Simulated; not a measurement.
# Rb2NaSrS2, PBE: a self-consistent calculation at fixed positions

Program: an electronic-structure code (development build), plane waves with its own PAW datasets. The cell is a crystal's, with a point defect. It was generated, and needn't be a real material.

## Input

Lengths are in Å, energies in eV and positions fractional. Keys for the starting density, mixing and convergence are left out.

```yaml
crystal:
  lattice:
    - [4.776389, -0.009171, 0.015572]
    - [-0.009171, 4.747368, -0.01486]
    - [0.025065, -0.02392, 7.694872]
  atoms:
    - { symbol: Rb, position: [0.011207, 0.533559, 0.612567] }
    - { symbol: Rb, position: [0.512171, 0.03234, 0.33087] }
    - { symbol: Na, position: [0.986804, 0.034923, 0.011169] }
    - { symbol: Sr, position: [0.490538, 0.500932, 0.006596] }
    - { symbol: S, position: [0.939433, 0.498735, 0.217537] }
    - { symbol: S, position: [0.507284, 0.994914, 0.795639] }
kpoints:
  mp_grid: { grid: [4, 4, 3], shift: [0.0, 0.0, 0.0] }
magnetization:
  spin_polarized: false
scf:
  occupations: { method: fermi_dirac }
  lower_state_search: "off"
hamiltonian:
  pseudopotentials: { kind: paw }
  xc: pbe
basis:
  ecutwfc: 420
```

## Result

- Free energy: -13374.6738 eV per cell, -2229.1123 eV per atom (its zero depends on the PAW datasets)
- Energy extrapolated to zero smearing: -13374.6165 eV per cell
- Valence electrons: 49
- k-points at the start of the run: 26
- Spin: not polarised

Electrons near each atom are the smooth valence density's integral over a sphere (radii in Å: Rb 1.40, Na 1.40, Sr 1.40, S 1.32). The spheres may overlap, only waves up to 11 Å⁻¹ are summed, and the values aren't ionic charges.

| Atom | Electrons |
|---|---|
| Rb 1 | 7.48 |
| Rb 2 | 7.50 |
| Na 3 | 8.38 |
| Sr 4 | 8.17 |
| S 5 | 5.36 |
| S 6 | 5.28 |

Long-wave Fourier components of the smooth valence density, as its integral over the cell times exp(-iG·r), in electrons:

| h k l | d, Å | Re | Im |
|---|---|---|---|
| 0 0 1 | 7.695 | 9.99 | -2.75 |
| 1 0 0 | 4.776 | 0.45 | 2.19 |
| 0 1 0 | 4.747 | 0.60 | -1.48 |
| 1 0 1 | 4.070 | 1.17 | 1.44 |
| 0 1 -1 | 4.051 | 4.86 | -1.08 |
| 1 0 -1 | 4.046 | -2.74 | -0.09 |
| 0 1 1 | 4.029 | 0.81 | -2.68 |
| 0 0 2 | 3.847 | 4.39 | -1.71 |
| 1 -1 0 | 3.373 | -3.83 | 0.19 |
| 1 1 0 | 3.361 | -3.23 | 0.74 |
| 1 -1 1 | 3.100 | 14.1 | 3.08 |
| 1 1 1 | 3.080 | 14.3 | -2.24 |
| 1 1 -1 | 3.079 | 16.2 | -2.47 |
| 1 -1 -1 | 3.079 | 16.3 | 2.67 |

This state isn't known to be the ground state.
